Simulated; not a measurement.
# Sn2Ge4Bi2, r2SCAN: a self-consistent calculation at fixed positions

Program: an electronic-structure code (development build), plane waves with its own PAW datasets. The cell is a known structure type with other elements put in, then strained and with its atoms displaced. It was generated, and needn't be a real material.

## Input

Lengths are in Å, energies in eV and positions fractional. Keys for the starting density, mixing and convergence are left out.

```yaml
crystal:
  lattice:
    - [-0.026696, 6.24897, -0.090138]
    - [6.233474, -0.026696, -0.003178]
    - [3.106567, 3.201275, -6.288691]
  atoms:
    - { symbol: Sn, position: [0.484688, 0.50285, 0.953614] }
    - { symbol: Sn, position: [0.23518, 0.707755, 0.539067] }
    - { symbol: Ge, position: [0.412396, 0.376174, 0.750996] }
    - { symbol: Ge, position: [0.65279, 0.194695, 0.248043] }
    - { symbol: Ge, position: [0.921252, 0.908058, 0.747305] }
    - { symbol: Ge, position: [0.163679, 0.673718, 0.210894] }
    - { symbol: Bi, position: [0.01214, 0.999167, 0.963757] }
    - { symbol: Bi, position: [0.806552, 0.234055, 0.471062] }
kpoints:
  mp_grid: { grid: [3, 3, 3], shift: [0.5, 0.0, 0.5] }
magnetization:
  spin_polarized: false
scf:
  occupations: { method: gaussian, width: 0.2352 }
  lower_state_search: "off"
hamiltonian:
  pseudopotentials: { kind: paw }
  xc: r2scan
basis:
  ecutwfc: 500
```

## Result

- Free energy: -54104.4060 eV per cell, -6763.0508 eV per atom (its zero depends on the PAW datasets)
- Energy extrapolated to zero smearing: -54104.3529 eV per cell
- Valence electrons: 114
- k-points at the start of the run: 14
- Spin: not polarised

Electrons near each atom are the smooth valence density's integral over a sphere (radii in Å: Sn 1.40, Ge 1.40, Bi 1.40). The spheres may overlap, only waves up to 11 Å⁻¹ are summed, and the values aren't ionic charges.

| Atom | Electrons |
|---|---|
| Sn 1 | 12.42 |
| Sn 2 | 12.21 |
| Ge 3 | 13.21 |
| Ge 4 | 12.89 |
| Ge 5 | 13.29 |
| Ge 6 | 12.84 |
| Bi 7 | 13.12 |
| Bi 8 | 13.01 |

Long-wave Fourier components of the smooth valence density, as its integral over the cell times exp(-iG·r), in electrons:

| h k l | d, Å | Re | Im |
|---|---|---|---|
| 0 0 1 | 6.240 | 2.83 | 7.29 |
| 1 0 1 | 5.652 | 2.58 | -4.34 |
| 0 1 1 | 5.579 | -3.20 | 4.84 |
| 0 1 0 | 5.574 | -1.28 | -3.11 |
| 1 0 0 | 5.523 | 5.35 | -3.29 |
| 1 -1 0 | 4.431 | 1.25 | -0.39 |
| 1 1 1 | 4.394 | -1.63 | 3.34 |
| 1 -1 1 | 3.647 | 32.9 | 40.3 |
| 1 1 2 | 3.629 | 20.9 | -30.4 |
| 1 -1 -1 | 3.580 | 32.2 | -50.9 |
| 1 1 0 | 3.557 | 55.3 | 38.1 |
| 1 0 2 | 3.510 | -5.08 | -4.67 |
| 0 1 2 | 3.462 | 10.2 | 4.97 |
| 0 1 -1 | 3.458 | 3.20 | 1.42 |

This state isn't known to be the ground state.
